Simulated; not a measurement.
# Pt3Bi, PBE: a self-consistent calculation at fixed positions

Program: an electronic-structure code (development build), plane waves with its own PAW datasets. The cell is a known structure type with other elements put in, at an estimated volume. It was generated, and needn't be a real material.

## Input

Lengths are in Å, energies in eV and positions fractional. Keys for the starting density, mixing and convergence are left out.

```yaml
crystal:
  lattice:
    - [0.0, 3.152484, 3.152484]
    - [3.152484, 0.0, 3.152484]
    - [3.152484, 3.152484, 0.0]
  atoms:
    - { symbol: Pt, position: [0.25, 0.25, 0.25] }
    - { symbol: Pt, position: [0.75, 0.75, 0.75] }
    - { symbol: Bi, position: [0.0, 0.0, 0.0] }
    - { symbol: Pt, position: [0.5, 0.5, 0.5] }
kpoints:
  mp_grid: { grid: [5, 5, 5], shift: [0.0, 0.0, 0.0] }
magnetization:
  spin_polarized: false
scf:
  occupations: { method: methfessel_paxton, width: 0.0155 }
  lower_state_search: "off"
hamiltonian:
  pseudopotentials: { kind: paw }
  xc: pbe
basis:
  ecutwfc: 420
```

## Result

- Free energy: -49964.4952 eV per cell, -12491.1238 eV per atom (its zero depends on the PAW datasets)
- Energy extrapolated to zero smearing: -49964.4951 eV per cell
- Valence electrons: 69
- k-points at the start of the run: 10
- Spin: not polarised

Electrons near each atom are the smooth valence density's integral over a sphere (radii in Å: Pt 1.40, Bi 1.40). The spheres may overlap, only waves up to 11 Å⁻¹ are summed, and the values aren't ionic charges.

| Atom | Electrons |
|---|---|
| Pt 1 | 17.26 |
| Pt 2 | 17.26 |
| Bi 3 | 13.17 |
| Pt 4 | 17.20 |

Long-wave Fourier components of the smooth valence density, as its integral over the cell times exp(-iG·r), in electrons:

| h k l | d, Å | Re | Im |
|---|---|---|---|
| 0 0 1 | 3.640 | -3.25 | 0.00 |
| 0 1 0 | 3.640 | -3.25 | 0.00 |
| 1 0 0 | 3.640 | -3.25 | 0.00 |
| 1 1 1 | 3.640 | -3.25 | 0.00 |
| 0 1 1 | 3.152 | -3.11 | 0.00 |
| 1 0 1 | 3.152 | -3.11 | 0.00 |
| 1 1 0 | 3.152 | -3.11 | 0.00 |
| 0 1 -1 | 2.229 | 28.1 | 0.00 |
| 1 0 -1 | 2.229 | 28.1 | 0.00 |
| 1 -1 0 | 2.229 | 28.1 | 0.00 |
| 1 1 2 | 2.229 | 28.1 | 0.00 |
| 1 2 1 | 2.229 | 28.1 | 0.00 |
| 2 1 1 | 2.229 | 28.1 | 0.00 |
| 1 -1 1 | 1.901 | -1.86 | 0.00 |

This state isn't known to be the ground state.
